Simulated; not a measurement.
# S2ZnCo2, a composed functional: a self-consistent calculation at fixed positions

Program: an electronic-structure code (development build), plane waves with its own PAW datasets. The cell is a crystal's, with a point defect. It was generated, and needn't be a real material.

## Input

Lengths are in Å, energies in eV and positions fractional. Keys for the starting density, mixing and convergence are left out.

```yaml
crystal:
  lattice:
    - [-0.022672, 3.593091, -0.016543]
    - [3.568369, -0.022672, 0.008436]
    - [1.758241, 1.813855, -6.260752]
  atoms:
    - { symbol: S, position: [0.354887, 0.328751, 0.3086] }
    - { symbol: Zn, position: [0.639072, 0.671115, 0.693407] }
    - { symbol: S, position: [0.99071, 0.993643, 0.983232] }
    - { symbol: Co, position: [0.757862, 0.237702, 0.497092], spin: 3.0 }
    - { symbol: Co, position: [0.258258, 0.715554, 0.508995], spin: 3.0 }
kpoints:
  mp_grid: { grid: [5, 5, 3], shift: [0, 0, 0] }
magnetization:
  spin_polarized: true
scf:
  occupations: { method: fermi_dirac, width: 0.0339 }
hamiltonian:
  pseudopotentials: { kind: paw }
  xc: { preset: r2scan0, exx: 0.119 }
basis:
  ecutwfc: 500
```

## Result

- Free energy: -15393.2353 eV per cell, -3078.6471 eV per atom (its zero depends on the PAW datasets)
- Energy extrapolated to zero smearing: -15393.2344 eV per cell
- Valence electrons: 58
- k-points at the start of the run: 38
- Spin: collinear
- Total spin moment of the cell: about 2.0 μB

Electrons near each atom are the smooth valence density's integral over a sphere (radii in Å: S 1.32, Zn 1.40, Co 1.39). The spheres may overlap, only waves up to 11 Å⁻¹ are summed, and the values aren't ionic charges. The spin moments are the program's own, from other spheres that don't overlap.

| Atom | Electrons | Spin moment, μB |
|---|---|---|
| S 1 | 5.70 | -0.21 |
| Zn 2 | 12.02 | 0.01 |
| S 3 | 4.92 | -0.38 |
| Co 4 | 17.38 | 1.25 |
| Co 5 | 17.36 | 1.26 |

Long-wave Fourier components of the smooth valence density, as its integral over the cell times exp(-iG·r), in electrons:

| h k l | d, Å | Re | Im |
|---|---|---|---|
| 0 0 1 | 6.256 | -31.9 | 6.67 |
| 1 0 1 | 3.462 | -1.90 | -4.71 |
| 1 0 0 | 3.445 | -4.56 | 4.62 |
| 0 1 0 | 3.436 | -4.44 | 5.04 |
| 0 1 1 | 3.427 | -3.96 | -3.84 |
| 0 0 2 | 3.128 | 19.9 | -4.21 |
| 1 0 2 | 2.735 | 10.3 | -0.04 |
| 0 1 -1 | 2.718 | 14.6 | 0.97 |
| 1 0 -1 | 2.710 | 10.8 | 1.85 |
| 0 1 2 | 2.705 | 11.6 | -1.45 |
| 1 -1 0 | 2.548 | -11.4 | 5.77 |
| 1 1 1 | 2.516 | -11.7 | -1.49 |
| 1 -1 1 | 2.368 | 18.0 | 0.33 |
| 1 -1 -1 | 2.352 | 21.3 | -9.69 |

This state isn't known to be the ground state. A hybrid can settle in a wrong state on a partly filled d or f shell, so these values are doubtful.
